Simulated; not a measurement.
# Te4Ta, r2SCAN: a self-consistent calculation at fixed positions

Program: an electronic-structure code (development build), plane waves with its own PAW datasets. The cell is a known structure type with other elements put in, at an estimated volume. It was generated, and needn't be a real material.

## Input

Lengths are in Å, energies in eV and positions fractional. Keys for the starting density, mixing and convergence are left out.

```yaml
crystal:
  lattice:
    - [0.0, 0.0, 4.88643]
    - [3.940226, -3.940226, 2.443215]
    - [3.940226, 3.940226, -2.443215]
  atoms:
    - { symbol: Te, position: [0.4, 0.8, 0.6] }
    - { symbol: Te, position: [0.2, 0.4, 0.8] }
    - { symbol: Te, position: [0.6, 0.2, 0.4] }
    - { symbol: Te, position: [0.8, 0.6, 0.2] }
    - { symbol: Ta, position: [0.0, 0.0, 0.0] }
kpoints:
  mp_grid: { grid: [4, 3, 3], shift: [0.5, 0.5, 0.5] }
magnetization:
  spin_polarized: false
scf:
  occupations: { method: fermi_dirac, width: 0.0162 }
  lower_state_search: "off"
hamiltonian:
  pseudopotentials: { kind: paw }
  xc: r2scan
basis:
  ecutwfc: 500
```

## Result

- Free energy: -37919.4291 eV per cell, -7583.8858 eV per atom (its zero depends on the PAW datasets)
- Energy extrapolated to zero smearing: -37919.4255 eV per cell
- Valence electrons: 77
- k-points at the start of the run: 18
- Spin: not polarised

Electrons near each atom are the smooth valence density's integral over a sphere (radii in Å: Te 1.40, Ta 1.40). The spheres may overlap, only waves up to 11 Å⁻¹ are summed, and the values aren't ionic charges.

| Atom | Electrons |
|---|---|
| Te 1 | 13.90 |
| Te 2 | 13.90 |
| Te 3 | 13.90 |
| Te 4 | 13.90 |
| Ta 5 | 10.53 |

Long-wave Fourier components of the smooth valence density, as the integral over the cell of the density times exp(-iG·r), in electrons:

| h k l | d, Å | Re | Im |
|---|---|---|---|
| 0 0 1 | 5.572 | -3.12 | 0.00 |
| 0 1 0 | 5.572 | -3.11 | 0.00 |
| 1 0 0 | 4.153 | -3.13 | 0.00 |
| 1 0 -1 | 4.153 | -3.14 | 0.00 |
| 1 1 0 | 4.153 | -3.12 | 0.00 |
| 1 1 -1 | 4.153 | -3.14 | 0.00 |
| 0 1 1 | 3.940 | -3.09 | 0.00 |
| 0 1 -1 | 3.940 | -3.10 | 0.00 |
| 1 0 1 | 2.858 | 41.7 | 0.00 |
| 1 0 -2 | 2.858 | -2.98 | 0.00 |
| 1 1 1 | 2.858 | -2.95 | 0.00 |
| 1 1 -2 | 2.858 | 41.7 | 0.00 |
| 1 2 0 | 2.858 | 41.7 | 0.00 |
| 1 2 -1 | 2.858 | -2.97 | 0.00 |

This state isn't known to be the ground state.
